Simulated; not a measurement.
# Se2HoK, PBE: a self-consistent calculation at fixed positions

Program: an electronic-structure code (development build), plane waves with its own PAW datasets. The cell is a known structure type with other elements put in, then strained and with its atoms displaced. It was generated, and needn't be a real material.

## Input

Lengths are in Å, energies in eV and positions fractional. Keys for the starting density, mixing and convergence are left out.

```yaml
crystal:
  lattice:
    - [1.815241, 3.560618, -0.013751]
    - [-2.028895, 3.683971, -0.087432]
    - [-1.818934, 1.159102, 7.205823]
  atoms:
    - { symbol: Se, position: [0.22551, 0.52904, 0.702508] }
    - { symbol: Se, position: [0.761603, 0.456687, 0.305542] }
    - { symbol: Ho, position: [0.49395, 0.994175, 0.499417] }
    - { symbol: K, position: [0.986965, 0.011109, 0.994315] }
kpoints:
  mp_grid: { grid: [6, 5, 3], shift: [0.5, 0.5, 0.5] }
magnetization:
  spin_polarized: false
scf:
  occupations: { method: methfessel_paxton, width: 0.07 }
  lower_state_search: "off"
hamiltonian:
  pseudopotentials: { kind: paw }
  xc: pbe
basis:
  ecutwfc: 420
```

## Result

- Free energy: -23798.3015 eV per cell, -5949.5754 eV per atom (its zero depends on the PAW datasets)
- Energy extrapolated to zero smearing: -23798.3013 eV per cell
- Valence electrons: 62
- k-points at the start of the run: 45
- Spin: not polarised

Electrons near each atom are the smooth valence density's integral over a sphere (radii in Å: Se 1.40, Ho 1.40, K 1.40). The spheres may overlap, only waves up to 11 Å⁻¹ are summed, and the values aren't ionic charges.

| Atom | Electrons |
|---|---|
| Se 1 | 15.20 |
| Se 2 | 15.22 |
| Ho 3 | 19.14 |
| K 4 | 7.91 |

Long-wave Fourier components of the smooth valence density, as its integral over the cell times exp(-iG·r), in electrons:

| h k l | d, Å | Re | Im |
|---|---|---|---|
| 0 0 1 | 7.253 | -20.7 | 0.46 |
| 0 0 2 | 3.627 | 1.52 | 1.52 |
| 1 1 0 | 3.583 | -6.48 | -0.82 |
| 0 1 1 | 3.410 | -6.76 | -0.74 |
| 1 1 1 | 3.404 | -2.85 | 0.03 |
| 0 1 0 | 3.358 | -2.75 | -0.88 |
| 1 0 0 | 3.279 | -6.24 | 0.01 |
| 1 0 -1 | 3.147 | -2.74 | -0.73 |
| 1 1 -1 | 3.050 | 38.8 | 3.08 |
| 0 1 2 | 2.870 | 37.4 | 0.47 |
| 1 0 1 | 2.851 | 37.0 | 1.39 |
| 0 1 -1 | 2.781 | 2.66 | -0.15 |
| 1 1 2 | 2.745 | 2.39 | -0.30 |
| 1 0 -2 | 2.609 | 2.17 | 0.59 |

This state isn't known to be the ground state.
